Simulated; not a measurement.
# Sn4Tm2, PBE: a self-consistent calculation at fixed positions

Program: an electronic-structure code (development build), plane waves with its own PAW datasets. The cell is a known structure type with other elements put in, at an estimated volume. It was generated, and needn't be a real material.

## Input

Lengths are in Å, energies in eV and positions fractional. Keys for the starting density, mixing and convergence are left out.

```yaml
crystal:
  lattice:
    - [-3.361965, 3.361965, 2.882364]
    - [3.361965, -3.361965, 2.882364]
    - [3.361965, 3.361965, -2.882364]
  atoms:
    - { symbol: Sn, position: [0.658, 0.158, 0.816] }
    - { symbol: Sn, position: [0.158, 0.342, 0.5] }
    - { symbol: Sn, position: [0.342, 0.842, 0.184] }
    - { symbol: Sn, position: [0.842, 0.658, 0.5] }
    - { symbol: Tm, position: [0.25, 0.25, 0.0] }
    - { symbol: Tm, position: [0.75, 0.75, 0.0] }
kpoints:
  mp_grid: { grid: [4, 4, 4], shift: [0.0, 0.0, 0.0] }
magnetization:
  spin_polarized: false
scf:
  occupations: { method: fermi_dirac }
  lower_state_search: "off"
hamiltonian:
  pseudopotentials: { kind: paw }
  xc: pbe
basis:
  ecutwfc: 420
```

## Result

- Free energy: -49918.5038 eV per cell, -8319.7506 eV per atom (its zero depends on the PAW datasets)
- Energy extrapolated to zero smearing: -49918.2085 eV per cell
- Valence electrons: 102
- k-points at the start of the run: 13
- Spin: not polarised

Electrons near each atom are the smooth valence density's integral over a sphere (radii in Å: Sn 1.40, Tm 1.40). The spheres may overlap, only waves up to 11 Å⁻¹ are summed, and the values aren't ionic charges.

| Atom | Electrons |
|---|---|
| Sn 1 | 12.35 |
| Sn 2 | 12.35 |
| Sn 3 | 12.35 |
| Sn 4 | 12.35 |
| Tm 5 | 21.33 |
| Tm 6 | 21.33 |

Long-wave Fourier components of the smooth valence density, as its integral over the cell times exp(-iG·r), in electrons:

| h k l | d, Å | Re | Im |
|---|---|---|---|
| 1 -1 0 | 4.755 | 25.6 | 0.00 |
| 0 0 1 | 4.755 | 25.6 | 0.00 |
| 1 -1 1 | 3.362 | 19.2 | 0.00 |
| 1 -1 -1 | 3.362 | 19.2 | 0.00 |
| 1 1 -1 | 2.882 | 0.84 | 0.00 |
| 0 1 1 | 2.666 | 22.3 | 0.00 |
| 0 1 -2 | 2.666 | -22.3 | 0.00 |
| 1 0 1 | 2.666 | -22.3 | 0.00 |
| 1 0 -2 | 2.666 | 22.3 | 0.00 |
| 1 -2 0 | 2.666 | -22.3 | 0.00 |
| 1 -2 1 | 2.666 | 22.3 | 0.00 |
| 2 -1 0 | 2.666 | 22.3 | 0.00 |
| 2 -1 -1 | 2.666 | -22.3 | 0.00 |
| 0 2 -1 | 2.465 | -35.6 | 0.00 |

This state isn't known to be the ground state.
